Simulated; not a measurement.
# CaAu2Ge2NiF6Pt, a composed functional: a self-consistent calculation at fixed positions

Program: an electronic-structure code (development build), plane waves with its own PAW datasets. The cell is a stack of two films. It was generated, and needn't be a real material.

## Input

Lengths are in Å, energies in eV and positions fractional. Keys for the starting density, mixing and convergence are left out.

```yaml
crystal:
  lattice:
    - [4.572375, -0.071446, -0.002626]
    - [2.207177, 5.216709, 0.040176]
    - [-0.00499, 0.071289, 8.687098]
  atoms:
    - { symbol: Ca, position: [0.734367, 0.171924, 0.232719] }
    - { symbol: Au, position: [0.020482, 0.578229, 0.125664] }
    - { symbol: Au, position: [0.422044, 0.743348, 0.35643] }
    - { symbol: Ge, position: [0.049866, 0.525892, 0.423638] }
    - { symbol: Ge, position: [0.415641, 0.795181, 0.056081] }
    - { symbol: Ni, position: [0.552933, 0.276448, 0.954001] }
    - { symbol: F, position: [0.233369, 0.59983, 0.815445] }
    - { symbol: F, position: [0.635448, 0.676305, 0.66484] }
    - { symbol: F, position: [0.144981, 0.751861, 0.548396] }
    - { symbol: F, position: [0.173768, 0.232547, 0.61085] }
    - { symbol: F, position: [0.825885, 0.105483, 0.78545] }
    - { symbol: F, position: [0.334343, 0.041648, 0.881084] }
    - { symbol: Pt, position: [0.242394, 0.893811, 0.726332] }
kpoints:
  mp_grid: { grid: [4, 4, 2], shift: [0.0, 0.5, 0.5] }
magnetization:
  spin_polarized: false
scf:
  occupations: { method: fermi_dirac }
  lower_state_search: "off"
hamiltonian:
  pseudopotentials: { kind: paw }
  xc: { exchange: { pbe: 0.25, rpw86: 0.75 }, correlation: pbesol }
basis:
  ecutwfc: 420
```

## Result

- Free energy: -60276.1085 eV per cell, -4636.6237 eV per atom (its zero depends on the PAW datasets)
- Energy extrapolated to zero smearing: -60276.0529 eV per cell
- Valence electrons: 154
- k-points at the start of the run: 16
- Spin: not polarised

Electrons near each atom are the smooth valence density's integral over a sphere (radii in Å: Ca 1.40, Au 1.40, Ge 1.40, Ni 1.38, F 0.96, Pt 1.40). The spheres may overlap, only waves up to 11 Å⁻¹ are summed, and the values aren't ionic charges.

| Atom | Electrons |
|---|---|
| Ca 1 | 8.48 |
| Au 2 | 17.90 |
| Au 3 | 18.03 |
| Ge 4 | 13.08 |
| Ge 5 | 12.97 |
| Ni 6 | 17.47 |
| F 7 | 6.78 |
| F 8 | 6.77 |
| F 9 | 6.90 |
| F 10 | 6.67 |
| F 11 | 6.77 |
| F 12 | 6.97 |
| Pt 13 | 18.52 |

Long-wave Fourier components of the smooth valence density, as its integral over the cell times exp(-iG·r), in electrons:

| h k l | d, Å | Re | Im |
|---|---|---|---|
| 0 0 1 | 8.686 | 11.4 | 4.92 |
| 0 1 0 | 5.250 | -6.89 | 27.2 |
| 0 1 1 | 4.525 | 14.6 | 6.05 |
| 0 1 -1 | 4.462 | -5.38 | -39.8 |
| 0 0 2 | 4.343 | -1.84 | 2.37 |
| 1 0 0 | 4.239 | -9.19 | -30.8 |
| 1 1 0 | 4.145 | 11.8 | -4.43 |
| 1 0 -1 | 3.820 | -31.5 | 12.9 |
| 1 0 1 | 3.799 | -6.68 | 5.55 |
| 1 1 1 | 3.749 | 10.5 | 26.9 |
| 1 1 -1 | 3.732 | -1.00 | 2.75 |
| 0 1 2 | 3.373 | -6.27 | -4.74 |
| 0 1 -2 | 3.320 | -25.4 | -7.78 |
| 1 0 -2 | 3.045 | -9.43 | 15.4 |

This state isn't known to be the ground state.
